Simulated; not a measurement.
# Cu2O4V2, PBEsol: a self-consistent calculation at fixed positions

Program: an electronic-structure code (development build), plane waves with its own PAW datasets. The cell is a known structure type with other elements put in, at an estimated volume. It was generated, and needn't be a real material.

## Input

Lengths are in Å, energies in eV and positions fractional. Keys for the starting density, mixing and convergence are left out.

```yaml
crystal:
  lattice:
    - [3.04890539, 0.0, 0.0]
    - [-1.52445269, 2.64043076, 0.0]
    - [0.0, 0.0, 11.68713077]
  atoms:
    - { symbol: Cu, position: [0.3333, 0.6667, 0.25], spin: 1, spin_axis: [0.44721, 0.0, 0.89443] }
    - { symbol: Cu, position: [0.6666, 0.3333, 0.75], spin: 1, spin_axis: [0.44721, 0.0, -0.89443] }
    - { symbol: O, position: [0.3333, 0.6667, 0.0881] }
    - { symbol: O, position: [0.6666, 0.3333, 0.5881] }
    - { symbol: O, position: [0.3333, 0.6667, 0.4119] }
    - { symbol: O, position: [0.6667, 0.3334, 0.9119] }
    - { symbol: V, position: [0.0, 0.0, 0.0], spin: 2, spin_axis: [0.44721, 0.0, 0.89443] }
    - { symbol: V, position: [0.0, 0.0, 0.5], spin: 2, spin_axis: [0.44721, 0.0, -0.89443] }
kpoints:
  mp_grid: { grid: [7, 7, 2], shift: [0.0, 0.0, 0.0] }
magnetization:
  noncollinear: true
  spin_orbit: false
scf:
  occupations: { method: fermi_dirac }
hamiltonian:
  pseudopotentials: { kind: paw }
  xc: pbesol
basis:
  ecutwfc: 420
```

## Result

- Free energy: -21193.7457 eV per cell, -2649.2182 eV per atom (its zero depends on the PAW datasets)
- Energy extrapolated to zero smearing: -21193.6419 eV per cell
- Valence electrons: 88
- k-points at the start of the run: 50
- Spin: spinor wavefunctions
- Total spin moment of the cell: about (4.0, 0.0, 0.0) μB

Electrons near each atom are the smooth valence density's integral over a sphere (radii in Å: Cu 1.40, O 0.95, V 1.40). The spheres may overlap, only waves up to 11 Å⁻¹ are summed, and the values aren't ionic charges. The spin moments are the program's own, under a smooth weight round each atom that overlaps its neighbours', so an atom can show some of a neighbour's spin and they needn't add up to the total.

| Atom | Electrons | Spin moment (x, y, z), μB |
|---|---|---|
| Cu 1 | 18.71 | 0.04, 0.00, 0.00 |
| Cu 2 | 18.71 | 0.04, 0.00, 0.00 |
| O 3 | 5.70 | 0.22, 0.00, 0.00 |
| O 4 | 5.70 | 0.22, 0.00, 0.00 |
| O 5 | 5.70 | 0.22, 0.00, 0.00 |
| O 6 | 5.70 | 0.22, 0.00, 0.00 |
| V 7 | 12.66 | 1.64, 0.00, 0.00 |
| V 8 | 12.66 | 1.64, 0.00, -0.01 |

Long-wave Fourier components of the smooth valence density, as its integral over the cell times exp(-iG·r), in electrons:

| h k l | d, Å | Re | Im |
|---|---|---|---|
| 0 0 2 | 5.844 | -2.59 | 0.00 |
| 0 0 4 | 2.922 | 34.5 | 0.00 |
| 0 1 0 | 2.640 | -6.68 | 0.00 |
| 1 0 0 | 2.640 | -6.69 | -0.01 |
| 1 -1 0 | 2.640 | -6.69 | -0.01 |
| 0 1 1 | 2.575 | 30.5 | 0.00 |
| 0 1 -1 | 2.575 | -30.5 | 0.00 |
| 1 0 1 | 2.575 | -30.5 | -0.01 |
| 1 0 -1 | 2.575 | 30.5 | 0.01 |
| 1 -1 1 | 2.575 | 30.5 | 0.01 |
| 1 -1 -1 | 2.575 | -30.5 | -0.01 |
| 0 1 2 | 2.406 | 23.5 | 0.00 |
| 0 1 -2 | 2.406 | 23.5 | 0.00 |
| 1 0 2 | 2.406 | 23.5 | 0.01 |

This state isn't known to be the ground state.
